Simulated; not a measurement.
# PbCoF3, a composed functional: a self-consistent calculation at fixed positions

Program: an electronic-structure code (development build), plane waves with its own PAW datasets. The cell is a known structure type with other elements put in, at an estimated volume. It was generated, and needn't be a real material.

## Input

Lengths are in Å, energies in eV and positions fractional. Keys for the starting density, mixing and convergence are left out.

```yaml
crystal:
  lattice:
    - [4.04409263, 0.0, 0.0]
    - [0.0, 4.04409263, 0.0]
    - [0.0, 0.0, 4.33065749]
  atoms:
    - { symbol: Pb, position: [0.0, 0.0, 0.0] }
    - { symbol: Co, position: [0.5, 0.5, 0.54], spin: 3.0 }
    - { symbol: F, position: [0.5, 0.5, 0.118] }
    - { symbol: F, position: [0.5, 0.0, 0.621] }
    - { symbol: F, position: [0.0, 0.5, 0.621] }
kpoints:
  mp_grid: { grid: [3, 3, 3], shift: [0, 0, 0] }
magnetization:
  spin_polarized: true
scf:
  occupations: { method: fermi_dirac }
hamiltonian:
  pseudopotentials: { kind: paw }
  xc: { preset: r2scan0, exx: 0.241 }
basis:
  ecutwfc: 500
```

## Result

The hybrid ran on the mesh above. Its free energy and density were then corrected to a 5×5×4 mesh, by adding the change that an r2SCAN run showed between the two meshes.

- Free energy: -19476.3551 eV per cell, -3895.2710 eV per atom (its zero depends on the PAW datasets)
- Valence electrons: 52
- Spin: collinear
- Total spin moment of the cell: about 2.5 μB

Electrons near each atom are the smooth valence density's integral over a sphere (radii in Å: Pb 1.40, Co 1.39, F 0.96). The spheres may overlap, only waves up to 11 Å⁻¹ are summed, and the values aren't ionic charges. The spin moments are the program's own, from other spheres that don't overlap.

| Atom | Electrons | Spin moment, μB |
|---|---|---|
| Pb 1 | 11.81 | -0.10 |
| Co 2 | 16.53 | 2.53 |
| F 3 | 6.78 | 0.04 |
| F 4 | 6.78 | 0.03 |
| F 5 | 6.78 | 0.03 |

Long-wave Fourier components of the smooth valence density, as its integral over the cell times exp(-iG·r), in electrons:

| h k l | d, Å | Re | Im |
|---|---|---|---|
| 0 0 1 | 4.331 | -8.34 | 7.86 |
| 0 1 0 | 4.044 | -10.6 | 0.00 |
| 1 0 0 | 4.044 | -10.6 | 0.00 |
| 0 1 1 | 2.956 | 15.2 | 0.62 |
| 0 1 -1 | 2.956 | 15.2 | -0.63 |
| 1 0 1 | 2.956 | 15.2 | 0.63 |
| 1 0 -1 | 2.956 | 15.2 | -0.62 |
| 1 1 0 | 2.860 | 13.8 | 0.00 |
| 1 -1 0 | 2.860 | 13.9 | -0.01 |
| 1 1 1 | 2.386 | 5.47 | -7.06 |
| 1 1 -1 | 2.386 | 5.47 | 7.06 |
| 1 -1 1 | 2.386 | 5.41 | -7.04 |
| 1 -1 -1 | 2.386 | 5.47 | 7.05 |
| 0 0 2 | 2.165 | 14.8 | -18.0 |

This state isn't known to be the ground state. A hybrid can settle in a wrong state on a partly filled d or f shell, so these values are doubtful.
